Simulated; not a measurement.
# CaMnO3, r2SCAN50: a self-consistent calculation at fixed positions

Program: an electronic-structure code (development build), plane waves with its own PAW datasets. The cell is a known structure type with other elements put in, at an estimated volume. It was generated, and needn't be a real material.

## Input

Lengths are in Å, energies in eV and positions fractional. Keys for the starting density, mixing and convergence are left out.

```yaml
crystal:
  lattice:
    - [3.824876, 0.0, 0.0]
    - [0.0, 3.824876, 0.0]
    - [0.0, 0.0, 3.824876]
  atoms:
    - { symbol: Ca, position: [0.0, 0.0, 0.0] }
    - { symbol: Mn, position: [0.5, 0.5, 0.5], spin: 4.5 }
    - { symbol: O, position: [0.5, 0.5, 0.0] }
    - { symbol: O, position: [0.0, 0.5, 0.5] }
    - { symbol: O, position: [0.5, 0.0, 0.5] }
kpoints:
  mp_grid: { grid: [5, 5, 5], shift: [0, 0, 0] }
magnetization:
  spin_polarized: true
scf:
  occupations: { method: fermi_dirac }
hamiltonian:
  pseudopotentials: { kind: paw }
  xc: r2scan50
basis:
  ecutwfc: 500
```

## Result

- Free energy: -7429.4753 eV per cell, -1485.8951 eV per atom (its zero depends on the PAW datasets)
- Energy extrapolated to zero smearing: -7429.4753 eV per cell
- Valence electrons: 43
- k-points at the start of the run: 10
- Spin: collinear
- Total spin moment of the cell: about 3.0 μB

Electrons near each atom are the smooth valence density's integral over a sphere (radii in Å: Ca 1.40, Mn 1.40, O 0.95). The spheres may overlap, only waves up to 11 Å⁻¹ are summed, and the values aren't ionic charges. The spin moments are the program's own, from other spheres that don't overlap.

| Atom | Electrons | Spin moment, μB |
|---|---|---|
| Ca 1 | 8.28 | 0.00 |
| Mn 2 | 15.46 | 2.75 |
| O 3 | 5.79 | -0.01 |
| O 4 | 5.79 | -0.01 |
| O 5 | 5.79 | -0.01 |

Long-wave Fourier components of the smooth valence density, as its integral over the cell times exp(-iG·r), in electrons:

| h k l | d, Å | Re | Im |
|---|---|---|---|
| 0 0 1 | 3.825 | -9.84 | 0.00 |
| 0 1 0 | 3.825 | -9.84 | 0.00 |
| 1 0 0 | 3.825 | -9.84 | 0.00 |
| 0 1 1 | 2.705 | 10.2 | 0.00 |
| 0 1 -1 | 2.705 | 10.2 | 0.00 |
| 1 0 1 | 2.705 | 10.2 | 0.00 |
| 1 0 -1 | 2.705 | 10.2 | 0.00 |
| 1 1 0 | 2.705 | 10.2 | 0.00 |
| 1 -1 0 | 2.705 | 10.2 | 0.00 |
| 1 1 1 | 2.208 | 6.45 | 0.00 |
| 1 1 -1 | 2.208 | 6.45 | 0.00 |
| 1 -1 1 | 2.208 | 6.45 | 0.00 |
| 1 -1 -1 | 2.208 | 6.45 | 0.00 |
| 0 0 2 | 1.912 | 18.9 | 0.00 |

This state isn't known to be the ground state.
